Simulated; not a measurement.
# Sn4Ir4, r2SCAN: a self-consistent calculation at fixed positions

Program: an electronic-structure code (development build), plane waves with its own PAW datasets. The cell is a slab in vacuum. It was generated, and needn't be a real material.

## Input

Lengths are in Å, energies in eV and positions fractional. Keys for the starting density, mixing and convergence are left out.

```yaml
crystal:
  lattice:
    - [3.947232, 0.0, 0.0]
    - [-0.101532, -5.600395, 0.0]
    - [0.0, 0.0, 22.97790983]
  atoms:
    - { symbol: Sn, position: [0.579054, 0.205036, 0.43548102] }
    - { symbol: Sn, position: [0.054961, 0.246972, 0.5756199] }
    - { symbol: Sn, position: [0.073963, 0.716258, 0.47807683] }
    - { symbol: Sn, position: [0.595037, 0.723888, 0.6300795] }
    - { symbol: Ir, position: [0.105396, 0.987818, 0.36992051] }
    - { symbol: Ir, position: [0.686148, 0.022497, 0.52997472] }
    - { symbol: Ir, position: [0.096939, 0.498907, 0.39648149] }
    - { symbol: Ir, position: [0.607747, 0.535133, 0.53397089] }
kpoints:
  mp_grid: { grid: [5, 3, 1], shift: [0.5, 0.0, 0.0] }
magnetization:
  spin_polarized: false
scf:
  occupations: { method: fermi_dirac, width: 0.0317 }
  lower_state_search: "off"
hamiltonian:
  pseudopotentials: { kind: paw }
  xc: r2scan
efield:
  axis: 3
  dipole_correction: true
basis:
  ecutwfc: 500
```

## Result

- Free energy: -71941.7314 eV per cell, -8992.7164 eV per atom (its zero depends on the PAW datasets)
- Energy extrapolated to zero smearing: -71941.7200 eV per cell
- Valence electrons: 124
- k-points at the start of the run: 8
- Spin: not polarised

Electrons near each atom are the smooth valence density's integral over a sphere (radii in Å: Sn 1.40, Ir 1.40). The spheres may overlap, only waves up to 11 Å⁻¹ are summed, and the values aren't ionic charges.

| Atom | Electrons |
|---|---|
| Sn 1 | 12.46 |
| Sn 2 | 12.71 |
| Sn 3 | 12.83 |
| Sn 4 | 12.22 |
| Ir 5 | 15.70 |
| Ir 6 | 16.52 |
| Ir 7 | 16.10 |
| Ir 8 | 16.36 |

Long-wave Fourier components of the smooth valence density, as its integral over the cell times exp(-iG·r), in electrons:

| h k l | d, Å | Re | Im |
|---|---|---|---|
| 0 0 1 | 22.978 | -106 | -6.71 |
| 0 0 2 | 11.489 | 62.4 | 8.44 |
| 0 0 3 | 7.659 | -16.0 | -3.18 |
| 0 0 4 | 5.745 | -12.7 | -6.99 |
| 0 1 0 | 5.600 | -0.72 | 2.21 |
| 0 1 1 | 5.441 | -3.49 | -4.50 |
| 0 1 -1 | 5.441 | 7.28 | 3.94 |
| 0 1 2 | 5.034 | 2.27 | 1.00 |
| 0 1 -2 | 5.034 | -10.3 | -7.49 |
| 0 0 5 | 4.596 | 17.4 | 17.2 |
| 0 1 3 | 4.521 | 2.53 | 4.06 |
| 0 1 -3 | 4.521 | 5.91 | 3.29 |
| 0 1 4 | 4.010 | -6.28 | -4.01 |
| 0 1 -4 | 4.010 | 4.21 | 7.88 |

This state isn't known to be the ground state.
